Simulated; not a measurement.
# PAu2Ca2, PBE with spin-orbit coupling: a self-consistent calculation at fixed positions

Program: an electronic-structure code (development build), plane waves with its own PAW datasets. The cell is a crystal's, with a point defect. It was generated, and needn't be a real material.

## Input

Lengths are in Å, energies in eV and positions fractional. Keys for the starting density, mixing and convergence are left out.

```yaml
crystal:
  lattice:
    - [4.172761, 0.055912, -0.027153]
    - [-2.03796, 3.616036, 0.011739]
    - [-0.05034, -0.003934, 7.824614]
  atoms:
    - { symbol: P, position: [0.656326, 0.348003, 0.242024] }
    - { symbol: Au, position: [0.33892, 0.681719, 0.241217] }
    - { symbol: Au, position: [0.691607, 0.340354, 0.740169] }
    - { symbol: Ca, position: [0.994965, 0.0139, 0.999571] }
    - { symbol: Ca, position: [0.029316, 0.04619, 0.501873] }
kpoints:
  mp_grid: { grid: [5, 5, 3], shift: [0.0, 0.0, 0.5] }
magnetization:
  noncollinear: true
  spin_orbit: true
scf:
  occupations: { method: fermi_dirac }
hamiltonian:
  pseudopotentials: { kind: paw_fr }
  xc: pbe
basis:
  ecutwfc: 420
```

## Result

- Free energy: -30766.8445 eV per cell, -6153.3689 eV per atom (its zero depends on the PAW datasets)
- Energy extrapolated to zero smearing: -30766.8182 eV per cell
- Valence electrons: 63
- k-points at the start of the run: 38
- Spin: spinor wavefunctions, with every site's spin moment under 0.01 μB

Electrons near each atom are the smooth valence density's integral over a sphere (radii in Å: P 1.39, Au 1.40, Ca 1.40). The spheres may overlap, only waves up to 11 Å⁻¹ are summed, and the values aren't ionic charges.

| Atom | Electrons |
|---|---|
| P 1 | 4.80 |
| Au 2 | 18.13 |
| Au 3 | 17.80 |
| Ca 4 | 8.45 |
| Ca 5 | 8.44 |

Long-wave Fourier components of the smooth valence density, as its integral over the cell times exp(-iG·r), in electrons:

| h k l | d, Å | Re | Im |
|---|---|---|---|
| 0 0 1 | 7.824 | 0.10 | -4.11 |
| 0 0 2 | 3.912 | -17.4 | -3.74 |
| 1 0 0 | 3.662 | -0.68 | 2.34 |
| 0 1 0 | 3.643 | -1.78 | -3.62 |
| 1 -1 0 | 3.579 | -3.59 | -0.47 |
| 1 0 -1 | 3.332 | 20.8 | -3.38 |
| 0 1 -1 | 3.304 | -20.1 | 2.65 |
| 1 0 1 | 3.302 | -20.7 | 3.48 |
| 0 1 1 | 3.302 | 20.6 | 2.18 |
| 1 -1 -1 | 3.268 | -18.5 | 0.95 |
| 1 -1 1 | 3.242 | 18.5 | 1.40 |
| 1 0 -2 | 2.689 | 19.8 | -3.79 |
| 0 1 -2 | 2.667 | 20.6 | -2.70 |
| 0 1 2 | 2.665 | 20.3 | -0.39 |

This state isn't known to be the ground state.
